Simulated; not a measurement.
# Mn2F6, r2SCAN with spin-orbit coupling: a self-consistent calculation at fixed positions

Program: an electronic-structure code (development build), plane waves with its own PAW datasets. The cell is a known structure type with other elements put in, at an estimated volume. It was generated, and needn't be a real material.

## Input

Lengths are in Å, energies in eV and positions fractional. Keys for the starting density, mixing and convergence are left out.

```yaml
crystal:
  lattice:
    - [4.929271, 0.0, 0.0]
    - [-2.464636, 1.42296, 4.426296]
    - [2.464636, -4.26888, 0.0]
  atoms:
    - { symbol: Mn, position: [0.0, 0.0, 0.0], spin: 4.5, spin_axis: [0.5, -0.86603, 0.0] }
    - { symbol: Mn, position: [0.5, 0.5, 0.5], spin: 4.5, spin_axis: [0.5, -0.86603, 0.0] }
    - { symbol: F, position: [0.8771, 0.75, 0.25] }
    - { symbol: F, position: [0.25, 0.75, 0.6229] }
    - { symbol: F, position: [0.6229, 0.75, 0.8771] }
    - { symbol: F, position: [0.1229, 0.25, 0.75] }
    - { symbol: F, position: [0.75, 0.25, 0.3771] }
    - { symbol: F, position: [0.3771, 0.25, 0.1229] }
kpoints:
  mp_grid: { grid: [5, 4, 5], shift: [0.0, 0.5, 0.0] }
magnetization:
  noncollinear: true
  spin_orbit: true
scf:
  occupations: { method: gaussian, width: 0.0433 }
hamiltonian:
  pseudopotentials: { kind: paw_fr }
  xc: r2scan
basis:
  ecutwfc: 500
```

## Result

- Free energy: -12669.2484 eV per cell, -1583.6560 eV per atom (its zero depends on the PAW datasets)
- Energy extrapolated to zero smearing: -12669.2482 eV per cell
- Valence electrons: 72
- k-points at the start of the run: 50
- Spin: spinor wavefunctions
- Total spin moment of the cell: about (4.0, -6.9, 0.0) μB

Electrons near each atom are the smooth valence density's integral over a sphere (radii in Å: Mn 1.40, F 0.96). The spheres may overlap, only waves up to 11 Å⁻¹ are summed, and the values aren't ionic charges. The spin moments are the program's own, under a smooth weight round each atom that overlaps its neighbours', so an atom can show some of a neighbour's spin and they needn't add up to the total.

| Atom | Electrons | Spin moment (x, y, z), μB |
|---|---|---|
| Mn 1 | 15.22 | 1.79, -3.11, 0.00 |
| Mn 2 | 15.22 | 1.80, -3.11, 0.00 |
| F 3 | 6.78 | 0.22, -0.38, 0.00 |
| F 4 | 6.78 | 0.22, -0.38, 0.00 |
| F 5 | 6.78 | 0.22, -0.38, 0.00 |
| F 6 | 6.78 | 0.22, -0.38, 0.00 |
| F 7 | 6.78 | 0.22, -0.38, 0.00 |
| F 8 | 6.78 | 0.22, -0.38, 0.00 |

Long-wave Fourier components of the smooth valence density, as its integral over the cell times exp(-iG·r), in electrons:

| h k l | d, Å | Re | Im |
|---|---|---|---|
| 0 1 -1 | 3.591 | 26.8 | 0.00 |
| 1 0 1 | 3.591 | 26.8 | 0.00 |
| 1 -1 0 | 3.591 | 26.8 | 0.00 |
| 0 1 1 | 2.621 | 14.6 | 0.00 |
| 1 -2 1 | 2.621 | 14.6 | 0.00 |
| 1 1 0 | 2.621 | 14.6 | 0.00 |
| 1 -1 2 | 2.465 | 4.19 | 0.00 |
| 1 0 -1 | 2.465 | 4.19 | 0.00 |
| 2 -1 1 | 2.465 | 4.19 | 0.00 |
| 0 2 0 | 2.213 | -10.1 | 0.00 |
| 1 -2 2 | 2.153 | 21.0 | 0.00 |
| 1 0 2 | 2.153 | -21.0 | 0.00 |
| 1 -1 -1 | 2.153 | 21.0 | 0.00 |
| 1 1 -1 | 2.153 | -21.0 | 0.00 |

This state isn't known to be the ground state.
